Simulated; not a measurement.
# Mn4Ge4Y4, PBE: a self-consistent calculation at fixed positions

Program: an electronic-structure code (development build), plane waves with its own PAW datasets. The cell is strained, with displaced atoms. It was generated, and needn't be a real material.

## Input

Lengths are in Å, energies in eV and positions fractional. Keys for the starting density, mixing and convergence are left out.

```yaml
crystal:
  lattice:
    - [7.108362, 9.5e-05, 0.000385]
    - [5.5e-05, 4.142937, -0.000506]
    - [0.000447, -0.001007, 8.243275]
  atoms:
    - { symbol: Mn, position: [0.175262, 0.266901, 0.042933] }
    - { symbol: Mn, position: [0.322038, 0.75828, 0.573553] }
    - { symbol: Mn, position: [0.657317, 0.265483, 0.457306] }
    - { symbol: Mn, position: [0.870337, 0.729725, 0.944098] }
    - { symbol: Ge, position: [0.277454, 0.203775, 0.358296] }
    - { symbol: Ge, position: [0.246231, 0.726047, 0.882067] }
    - { symbol: Ge, position: [0.772057, 0.270606, 0.117789] }
    - { symbol: Ge, position: [0.747327, 0.760155, 0.610905] }
    - { symbol: "Y", position: [0.027421, 0.239024, 0.656916] }
    - { symbol: "Y", position: [0.486908, 0.782339, 0.208455] }
    - { symbol: "Y", position: [0.547653, 0.288811, 0.833069] }
    - { symbol: "Y", position: [0.961452, 0.769364, 0.293448] }
kpoints:
  mp_grid: { grid: [3, 4, 3], shift: [0.5, 0.5, 0.0] }
magnetization:
  spin_polarized: false
scf:
  occupations: { method: fermi_dirac, width: 0.0179 }
  lower_state_search: "off"
hamiltonian:
  pseudopotentials: { kind: paw }
  xc: pbe
basis:
  ecutwfc: 420
```

## Result

- Free energy: -48170.9321 eV per cell, -4014.2443 eV per atom (its zero depends on the PAW datasets)
- Energy extrapolated to zero smearing: -48170.9184 eV per cell
- Valence electrons: 160
- k-points at the start of the run: 18
- Spin: not polarised

Electrons near each atom are the smooth valence density's integral over a sphere (radii in Å: Mn 1.40, Ge 1.40, Y 1.40). The spheres may overlap, only waves up to 11 Å⁻¹ are summed, and the values aren't ionic charges.

| Atom | Electrons |
|---|---|
| Mn 1 | 14.32 |
| Mn 2 | 14.22 |
| Mn 3 | 14.33 |
| Mn 4 | 14.30 |
| Ge 5 | 13.09 |
| Ge 6 | 13.14 |
| Ge 7 | 13.12 |
| Ge 8 | 13.07 |
| Y 9 | 8.91 |
| Y 10 | 8.97 |
| Y 11 | 8.89 |
| Y 12 | 8.91 |

Long-wave Fourier components of the smooth valence density, as the integral over the cell of the density times exp(-iG·r), in electrons:

| h k l | d, Å | Re | Im |
|---|---|---|---|
| 0 0 1 | 8.243 | 1.04 | -0.35 |
| 1 0 0 | 7.108 | 1.80 | -0.47 |
| 1 0 1 | 5.384 | 17.8 | -1.30 |
| 1 0 -1 | 5.383 | 15.2 | -4.54 |
| 0 1 0 | 4.143 | -1.55 | 0.43 |
| 0 0 2 | 4.122 | 20.8 | -2.26 |
| 0 1 -1 | 3.702 | 13.8 | 3.80 |
| 0 1 1 | 3.701 | -29.2 | -5.79 |
| 1 1 0 | 3.579 | 0.83 | -0.12 |
| 1 -1 0 | 3.579 | -2.05 | -7.91 |
| 1 0 2 | 3.566 | 17.7 | -1.90 |
| 1 0 -2 | 3.565 | -11.0 | 6.63 |
| 2 0 0 | 3.554 | -37.7 | 4.68 |
| 1 -1 1 | 3.284 | -1.26 | -1.57 |

This state isn't known to be the ground state. Spin polarisation was switched off, and a magnetic state may lie much lower.
